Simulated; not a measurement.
# Pd3Gd, a composed functional: a self-consistent calculation at fixed positions

Program: an electronic-structure code (development build), plane waves with its own PAW datasets. The cell is a known structure type with other elements put in, then strained and with its atoms displaced. It was generated, and needn't be a real material.

## Input

Lengths are in Å, energies in eV and positions fractional. Keys for the starting density, mixing and convergence are left out.

```yaml
crystal:
  lattice:
    - [4.176878, 0.008531, 0.073705]
    - [0.008531, 4.240564, 0.04267]
    - [0.073705, 0.04267, 4.204335]
  atoms:
    - { symbol: Pd, position: [0.996395, 0.426727, 0.535443] }
    - { symbol: Pd, position: [0.51819, 0.993078, 0.430815] }
    - { symbol: Pd, position: [0.524474, 0.507257, 0.037043] }
    - { symbol: Gd, position: [0.003929, 0.034834, 0.006059] }
kpoints:
  mp_grid: { grid: [4, 4, 4], shift: [0.0, 0.0, 0.5] }
magnetization:
  spin_polarized: false
scf:
  occupations: { method: fermi_dirac }
  lower_state_search: "off"
hamiltonian:
  pseudopotentials: { kind: paw }
  xc:
    exchange: { pbe: { weight: 1.0, kappa: 0.568, mu: 0.2626 } }
    correlation: { pbe: { weight: 1.0, beta: 0.0422 } }
basis:
  ecutwfc: 420
```

## Result

- Free energy: -30402.5140 eV per cell, -7600.6285 eV per atom (its zero depends on the PAW datasets)
- Energy extrapolated to zero smearing: -30402.1453 eV per cell
- Valence electrons: 72
- k-points at the start of the run: 32
- Spin: not polarised

Electrons near each atom are the smooth valence density's integral over a sphere (radii in Å: Pd 1.40, Gd 1.40). The spheres may overlap, only waves up to 11 Å⁻¹ are summed, and the values aren't ionic charges.

| Atom | Electrons |
|---|---|
| Pd 1 | 17.31 |
| Pd 2 | 17.34 |
| Pd 3 | 17.30 |
| Gd 4 | 16.07 |

Long-wave Fourier components of the smooth valence density, as its integral over the cell times exp(-iG·r), in electrons:

| h k l | d, Å | Re | Im |
|---|---|---|---|
| 0 1 0 | 4.240 | 0.12 | -8.04 |
| 0 0 1 | 4.202 | 0.23 | -6.68 |
| 1 0 0 | 4.175 | -0.83 | 3.82 |
| 1 0 1 | 3.015 | -0.65 | 9.80 |
| 0 1 1 | 3.015 | -0.04 | -2.15 |
| 1 1 0 | 2.980 | -0.30 | -9.43 |
| 1 -1 0 | 2.970 | -0.14 | 7.54 |
| 0 1 -1 | 2.955 | -2.82 | 7.71 |
| 1 0 -1 | 2.911 | -2.44 | -9.48 |
| 1 1 1 | 2.477 | 35.8 | -0.50 |
| 1 -1 1 | 2.438 | 34.2 | -5.14 |
| 1 -1 -1 | 2.413 | 34.7 | -4.23 |
| 1 1 -1 | 2.387 | 32.8 | 0.14 |
| 0 2 0 | 2.120 | 27.4 | 3.35 |

This state isn't known to be the ground state.
